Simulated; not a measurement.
# NaMnZr2F11Hf, PBE: a self-consistent calculation at fixed positions

Program: an electronic-structure code (development build), plane waves with its own PAW datasets. The cell is a crystal's, with a point defect. It was generated, and needn't be a real material.

## Input

Lengths are in Å, energies in eV and positions fractional. Keys for the starting density, mixing and convergence are left out.

```yaml
crystal:
  lattice:
    - [4.584626, 3.436999, -0.005297]
    - [4.638854, -3.510086, -0.09759]
    - [3.545787, -0.122418, -7.384398]
  atoms:
    - { symbol: Na, position: [0.005139, 0.988873, 0.001408] }
    - { symbol: Mn, position: [0.997523, 0.996955, 0.498695] }
    - { symbol: Zr, position: [0.499311, 0.504004, 0.768809] }
    - { symbol: Zr, position: [0.499761, 0.491506, 0.23281] }
    - { symbol: F, position: [0.505561, 0.498752, 0.499129] }
    - { symbol: F, position: [0.323059, 0.676835, 0.997157] }
    - { symbol: F, position: [0.675669, 0.332832, 0.997443] }
    - { symbol: F, position: [0.260112, 0.252775, 0.352785] }
    - { symbol: F, position: [0.752473, 0.741747, 0.647843] }
    - { symbol: F, position: [0.262866, 0.262881, 0.888426] }
    - { symbol: F, position: [0.734406, 0.739934, 0.103075] }
    - { symbol: F, position: [0.223649, 0.797846, 0.692364] }
    - { symbol: F, position: [0.20003, 0.776316, 0.306877] }
    - { symbol: F, position: [0.776933, 0.204426, 0.308265] }
    - { symbol: F, position: [0.803525, 0.228656, 0.687827] }
    - { symbol: Hf, position: [0.05218, 0.470895, 0.660723] }
kpoints:
  mp_grid: { grid: [4, 4, 3], shift: [0.0, 0.0, 0.0] }
magnetization:
  spin_polarized: false
scf:
  occupations: { method: tetrahedron }
  lower_state_search: "off"
hamiltonian:
  pseudopotentials: { kind: paw }
  xc: pbe
basis:
  ecutwfc: 420
```

## Result

- Free energy: -38376.8257 eV per cell, -2398.5516 eV per atom (its zero depends on the PAW datasets)
- Valence electrons: 151
- k-points at the start of the run: 26
- Spin: not polarised

Electrons near each atom are the smooth valence density's integral over a sphere (radii in Å: Na 1.40, Mn 1.40, Zr 1.40, F 0.96, Hf 1.40). The spheres may overlap, only waves up to 11 Å⁻¹ are summed, and the values aren't ionic charges.

| Atom | Electrons |
|---|---|
| Na 1 | 8.43 |
| Mn 2 | 14.31 |
| Zr 3 | 10.54 |
| Zr 4 | 10.26 |
| F 5 | 6.73 |
| F 6 | 6.73 |
| F 7 | 6.73 |
| F 8 | 6.74 |
| F 9 | 6.83 |
| F 10 | 6.76 |
| F 11 | 6.73 |
| F 12 | 6.73 |
| F 13 | 6.70 |
| F 14 | 6.72 |
| F 15 | 6.75 |
| Hf 16 | 24.13 |

Long-wave Fourier components of the smooth valence density, as its integral over the cell times exp(-iG·r), in electrons:

| h k l | d, Å | Re | Im |
|---|---|---|---|
| 0 0 1 | 7.343 | -16.4 | 20.3 |
| 0 1 0 | 5.325 | -27.3 | -3.32 |
| 1 0 0 | 5.311 | 16.5 | -7.13 |
| 0 1 1 | 5.116 | 3.01 | -16.0 |
| 1 0 1 | 4.973 | -16.1 | 20.9 |
| 1 1 1 | 4.571 | 4.10 | -20.0 |
| 1 1 0 | 4.135 | 33.2 | 3.31 |
| 1 0 -1 | 3.847 | -22.1 | -13.2 |
| 0 1 -1 | 3.796 | 1.56 | 20.1 |
| 0 0 2 | 3.671 | -3.98 | -16.9 |
| 1 1 2 | 3.667 | 12.1 | 16.6 |
| 0 1 2 | 3.575 | 44.1 | 19.6 |
| 1 0 2 | 3.481 | 25.2 | -13.4 |
| 1 -1 0 | 3.472 | 16.6 | 7.25 |

This state isn't known to be the ground state.
